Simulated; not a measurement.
# C6N2Br2, r2SCAN: a self-consistent calculation at fixed positions

Program: an electronic-structure code (development build), plane waves with its own PAW datasets. The cell matches entry 7155755 of the Crystallography Open Database, at 0.970 times its volume per atom.

## Input

Lengths are in Å, energies in eV and positions fractional. Keys for the starting density, mixing and convergence are left out.

```yaml
crystal:
  lattice:
    - [5.043953, 0.0, 0.0]
    - [0.0, 6.111548, 0.0]
    - [-0.613689, 0.0, 6.110608]
  atoms:
    - { symbol: C, position: [0.0347, 0.25, 0.7405] }
    - { symbol: C, position: [0.9653, 0.75, 0.2595] }
    - { symbol: C, position: [0.8902, 0.25, 0.8805] }
    - { symbol: C, position: [0.1098, 0.75, 0.1195] }
    - { symbol: C, position: [0.7189, 0.25, 0.039] }
    - { symbol: C, position: [0.2811, 0.75, 0.961] }
    - { symbol: "N", position: [0.5766, 0.25, 0.1721] }
    - { symbol: "N", position: [0.4234, 0.75, 0.8279] }
    - { symbol: Br, position: [0.24708, 0.25, 0.52785] }
    - { symbol: Br, position: [0.75292, 0.75, 0.47215] }
kpoints:
  mp_grid: { grid: [4, 3, 3], shift: [0.5, 0.5, 0.0] }
magnetization:
  spin_polarized: false
scf:
  occupations: { method: fermi_dirac }
  lower_state_search: "off"
hamiltonian:
  pseudopotentials: { kind: paw }
  xc: r2scan
basis:
  ecutwfc: 500
```

## Result

- Free energy: -7857.2846 eV per cell, -785.7285 eV per atom (its zero depends on the PAW datasets)
- Energy extrapolated to zero smearing: -7857.2846 eV per cell
- Valence electrons: 48
- k-points at the start of the run: 12
- Spin: not polarised

Electrons near each atom are the smooth valence density's integral over a sphere (radii in Å: C 1.06, N 1.02, Br 1.40). The spheres may overlap, only waves up to 11 Å⁻¹ are summed, and the values aren't ionic charges.

| Atom | Electrons |
|---|---|
| C 1 | 4.53 |
| C 2 | 4.53 |
| C 3 | 4.83 |
| C 4 | 4.83 |
| C 5 | 5.08 |
| C 6 | 5.08 |
| N 7 | 5.32 |
| N 8 | 5.32 |
| Br 9 | 6.29 |
| Br 10 | 6.29 |

Long-wave Fourier components of the smooth valence density, as the integral over the cell of the density times exp(-iG·r), in electrons:

| h k l | d, Å | Re | Im |
|---|---|---|---|
| 0 0 1 | 6.111 | 4.62 | 0.00 |
| 1 0 0 | 5.019 | 2.52 | 0.00 |
| 0 1 1 | 4.321 | 2.93 | 0.00 |
| 0 1 -1 | 4.321 | -2.93 | 0.00 |
| 1 0 -1 | 4.084 | -6.35 | 0.00 |
| 1 1 0 | 3.879 | 3.51 | 0.00 |
| 1 -1 0 | 3.879 | -3.51 | 0.00 |
| 1 0 1 | 3.701 | 2.92 | 0.00 |
| 1 1 -1 | 3.395 | 1.57 | 0.00 |
| 1 -1 -1 | 3.395 | -1.57 | 0.00 |
| 1 1 1 | 3.166 | 27.1 | 0.00 |
| 1 -1 1 | 3.166 | -27.1 | 0.00 |
| 0 2 0 | 3.056 | -26.3 | 0.00 |
| 0 0 2 | 3.055 | 1.13 | 0.00 |

This state isn't known to be the ground state.
